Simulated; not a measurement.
# SBeN4, PBE: a self-consistent calculation at fixed positions

Program: an electronic-structure code (development build), plane waves with its own PAW datasets. The cell is a known structure type with other elements put in, then strained and with its atoms displaced. It was generated, and needn't be a real material.

## Input

Lengths are in Å, energies in eV and positions fractional. Keys for the starting density, mixing and convergence are left out.

```yaml
crystal:
  lattice:
    - [-0.001283, 4.394834, 0.000295]
    - [4.391454, -0.001283, 0.000348]
    - [2.194818, 2.196549, -3.375578]
  atoms:
    - { symbol: S, position: [0.022487, 0.97062, 0.983641] }
    - { symbol: Be, position: [0.733534, 0.235345, 0.504231] }
    - { symbol: "N", position: [0.384517, 0.019929, 0.717578] }
    - { symbol: "N", position: [0.971244, 0.104108, 0.255015] }
    - { symbol: "N", position: [0.90165, 0.255376, 0.741951] }
    - { symbol: "N", position: [0.756392, 0.644593, 0.273152] }
kpoints:
  mp_grid: { grid: [5, 5, 5], shift: [0.0, 0.0, 0.5] }
magnetization:
  spin_polarized: false
scf:
  occupations: { method: cold, width: 0.0108 }
  lower_state_search: "off"
hamiltonian:
  pseudopotentials: { kind: paw }
  xc: pbe
basis:
  ecutwfc: 420
```

## Result

- Free energy: -2520.8807 eV per cell, -420.1468 eV per atom (its zero depends on the PAW datasets)
- Energy extrapolated to zero smearing: -2520.8807 eV per cell
- Valence electrons: 28
- k-points at the start of the run: 63
- Spin: not polarised

Electrons near each atom are the smooth valence density's integral over a sphere (radii in Å: S 1.32, Be 1.31, N 1.02). The spheres may overlap, only waves up to 11 Å⁻¹ are summed, and the values aren't ionic charges.

| Atom | Electrons |
|---|---|
| S 1 | 10.06 |
| Be 2 | 6.06 |
| N 3 | 5.51 |
| N 4 | 5.07 |
| N 5 | 5.06 |
| N 6 | 5.43 |

Long-wave Fourier components of the smooth valence density, as its integral over the cell times exp(-iG·r), in electrons:

| h k l | d, Å | Re | Im |
|---|---|---|---|
| 1 0 0 | 3.683 | 7.14 | 4.64 |
| 1 0 1 | 3.683 | 8.44 | -4.83 |
| 0 1 0 | 3.682 | 7.62 | -3.90 |
| 0 1 1 | 3.681 | 7.51 | 4.73 |
| 0 0 1 | 3.376 | 0.40 | 0.33 |
| 1 -1 0 | 3.107 | 2.24 | -0.47 |
| 1 1 1 | 3.106 | 3.86 | -0.07 |
| 1 -1 1 | 2.286 | 1.95 | -6.72 |
| 1 -1 -1 | 2.286 | 1.55 | 6.83 |
| 1 1 0 | 2.286 | 1.07 | -6.14 |
| 1 1 2 | 2.285 | 1.85 | 6.71 |
| 2 0 1 | 2.197 | -1.95 | 0.45 |
| 0 2 1 | 2.196 | -3.11 | 1.14 |
| 1 0 -1 | 2.003 | -1.64 | 1.58 |

This state isn't known to be the ground state.
